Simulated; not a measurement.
# K, PBE: a self-consistent calculation at fixed positions

Program: an electronic-structure code (development build), plane waves with its own PAW datasets. The system is an isolated atom, molecule or cluster in a periodic box.

## Input

Lengths are in Å, energies in eV and positions fractional. Keys for the starting density, mixing and convergence are left out.

```yaml
crystal:
  lattice:
    - [11.148783, 0.0, 0.0]
    - [0.0, 10.704821, 0.0]
    - [0.0, 0.0, 10.782374]
  atoms:
    - { symbol: K, position: [0.5, 0.5, 0.5], spin: -1.65 }
kpoints:
  mp_grid: { grid: [1, 1, 1], shift: [0.0, 0.0, 0.0] }
magnetization:
  spin_polarized: true
scf:
  occupations: { method: fermi_dirac, width: 0.0325 }
  lower_state_search: "off"
hamiltonian:
  pseudopotentials: { kind: paw }
  xc: pbe
basis:
  ecutwfc: 420
```

## Result

- Free energy: -1536.9549 eV per cell, -1536.9549 eV per atom (its zero depends on the PAW datasets)
- Valence electrons: 9
- Spin: collinear
- Total spin moment of the cell: about -1.0 μB

Electrons near each atom are the smooth valence density's integral over a sphere (radii in Å: K 1.40). The spheres may overlap, only waves up to 11 Å⁻¹ are summed, and the values aren't ionic charges. The spin moments are the program's own, from other spheres that don't overlap.

| Atom | Electrons | Spin moment, μB |
|---|---|---|
| K 1 | 7.79 | -0.95 |

Long-wave Fourier components of the smooth valence density, as its integral over the cell times exp(-iG·r), in electrons:

| h k l | d, Å | Re | Im |
|---|---|---|---|
| 1 0 0 | 11.149 | -8.38 | 0.00 |
| 0 0 1 | 10.782 | -8.34 | 0.00 |
| 0 1 0 | 10.705 | -8.33 | 0.00 |
| 1 0 1 | 7.751 | 7.86 | 0.00 |
| 1 0 -1 | 7.751 | 7.86 | 0.00 |
| 1 1 0 | 7.722 | 7.85 | 0.00 |
| 1 -1 0 | 7.722 | 7.85 | 0.00 |
| 0 1 1 | 7.597 | 7.82 | 0.00 |
| 0 1 -1 | 7.597 | 7.82 | 0.00 |
| 1 1 1 | 6.278 | -7.44 | 0.00 |
| 1 1 -1 | 6.278 | -7.44 | 0.00 |
| 1 -1 1 | 6.278 | -7.44 | 0.00 |
| 1 -1 -1 | 6.278 | -7.44 | 0.00 |
| 2 0 0 | 5.574 | 7.17 | 0.00 |

This state isn't known to be the ground state.
